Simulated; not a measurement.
# Se2Au2Rb2, PBE: a self-consistent calculation at fixed positions

Program: an electronic-structure code (development build), plane waves with its own PAW datasets. The cell is a known structure type with other elements put in, then strained and with its atoms displaced. It was generated, and needn't be a real material.

## Input

Lengths are in Å, energies in eV and positions fractional. Keys for the starting density, mixing and convergence are left out.

```yaml
crystal:
  lattice:
    - [5.769787, -0.133207, 0.024444]
    - [-0.113953, 4.867204, -0.014669]
    - [0.02967, -0.020813, 7.147078]
  atoms:
    - { symbol: Se, position: [0.237777, 0.979108, 0.273443] }
    - { symbol: Se, position: [0.777851, 0.009751, 0.707779] }
    - { symbol: Au, position: [0.004402, 0.980827, 0.005677] }
    - { symbol: Au, position: [0.483849, 0.974939, 0.977298] }
    - { symbol: Rb, position: [0.25667, 0.509899, 0.685582] }
    - { symbol: Rb, position: [0.705706, 0.49538, 0.303403] }
kpoints:
  mp_grid: { grid: [3, 4, 3], shift: [0.5, 0.0, 0.5] }
magnetization:
  spin_polarized: false
scf:
  occupations: { method: fermi_dirac }
  lower_state_search: "off"
hamiltonian:
  pseudopotentials: { kind: paw }
  xc: pbe
basis:
  ecutwfc: 420
```

## Result

- Free energy: -43775.7667 eV per cell, -7295.9611 eV per atom (its zero depends on the PAW datasets)
- Energy extrapolated to zero smearing: -43775.7667 eV per cell
- Valence electrons: 88
- k-points at the start of the run: 19
- Spin: not polarised

Electrons near each atom are the smooth valence density's integral over a sphere (radii in Å: Se 1.40, Au 1.40, Rb 1.40). The spheres may overlap, only waves up to 11 Å⁻¹ are summed, and the values aren't ionic charges.

| Atom | Electrons |
|---|---|
| Se 1 | 15.14 |
| Se 2 | 15.02 |
| Au 3 | 17.95 |
| Au 4 | 17.86 |
| Rb 5 | 7.46 |
| Rb 6 | 7.46 |

Long-wave Fourier components of the smooth valence density, as the integral over the cell of the density times exp(-iG·r), in electrons:

| h k l | d, Å | Re | Im |
|---|---|---|---|
| 0 0 1 | 7.147 | 23.0 | 1.31 |
| 1 0 0 | 5.765 | 1.47 | -2.55 |
| 0 1 0 | 4.863 | 45.4 | 5.51 |
| 1 0 1 | 4.505 | -14.5 | -3.09 |
| 1 0 -1 | 4.469 | 14.7 | -2.85 |
| 0 1 -1 | 4.031 | 25.5 | 2.39 |
| 0 1 1 | 4.010 | 28.7 | 5.24 |
| 1 -1 0 | 3.805 | 1.79 | -1.17 |
| 1 1 0 | 3.635 | 7.78 | -2.07 |
| 0 0 2 | 3.573 | -3.37 | -0.32 |
| 1 -1 1 | 3.373 | -32.2 | -4.46 |
| 1 -1 -1 | 3.345 | 30.7 | -1.28 |
| 1 1 1 | 3.241 | -30.6 | -6.41 |
| 1 1 -1 | 3.239 | 28.1 | -0.88 |

This state isn't known to be the ground state.
